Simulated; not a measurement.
# In2N2, PBE: a self-consistent calculation at fixed positions

Program: an electronic-structure code (development build), plane waves with its own PAW datasets. The cell matches entry 9008869 of the Crystallography Open Database, at 1.045 times its volume per atom.

## Input

Lengths are in Å, energies in eV and positions fractional. Keys for the starting density, mixing and convergence are left out.

```yaml
crystal:
  lattice:
    - [3.584776, 0.0, 0.0]
    - [-1.792388, 3.10451, 0.0]
    - [0.0, 0.0, 5.776431]
  atoms:
    - { symbol: In, position: [0.33333, 0.66667, 0.0] }
    - { symbol: In, position: [0.66666, 0.33333, 0.5] }
    - { symbol: "N", position: [0.33333, 0.66667, 0.385] }
    - { symbol: "N", position: [0.66666, 0.33333, 0.885] }
kpoints:
  mp_grid: { grid: [6, 6, 3], shift: [0.0, 0.0, 0.5] }
magnetization:
  spin_polarized: false
scf:
  occupations: { method: gaussian, width: 0.0534 }
  lower_state_search: "off"
hamiltonian:
  pseudopotentials: { kind: paw }
  xc: pbe
basis:
  ecutwfc: 420
```

## Result

- Free energy: -11963.2339 eV per cell, -2990.8085 eV per atom (its zero depends on the PAW datasets)
- Energy extrapolated to zero smearing: -11963.2339 eV per cell
- Valence electrons: 36
- k-points at the start of the run: 14
- Spin: not polarised

Electrons near each atom are the smooth valence density's integral over a sphere (radii in Å: In 1.40, N 1.02). The spheres may overlap, only waves up to 11 Å⁻¹ are summed, and the values aren't ionic charges.

| Atom | Electrons |
|---|---|
| In 1 | 11.65 |
| In 2 | 11.65 |
| N 3 | 4.81 |
| N 4 | 4.81 |

Long-wave Fourier components of the smooth valence density, as its integral over the cell times exp(-iG·r), in electrons:

| h k l | d, Å | Re | Im |
|---|---|---|---|
| 0 1 0 | 3.104 | -11.4 | 0.00 |
| 1 0 0 | 3.104 | -11.4 | 0.00 |
| 1 -1 0 | 3.104 | -11.4 | 0.00 |
| 0 0 2 | 2.888 | 15.4 | 6.73 |
| 0 1 1 | 2.735 | 3.67 | 7.87 |
| 0 1 -1 | 2.735 | -3.67 | 7.87 |
| 1 0 1 | 2.735 | -3.67 | -7.87 |
| 1 0 -1 | 2.735 | 3.67 | -7.87 |
| 1 -1 1 | 2.735 | 3.67 | 7.87 |
| 1 -1 -1 | 2.735 | -3.67 | 7.87 |
| 0 1 2 | 2.115 | -5.50 | -2.19 |
| 0 1 -2 | 2.115 | -5.50 | 2.19 |
| 1 0 2 | 2.115 | -5.50 | -2.19 |
| 1 0 -2 | 2.115 | -5.50 | 2.19 |

This state isn't known to be the ground state.
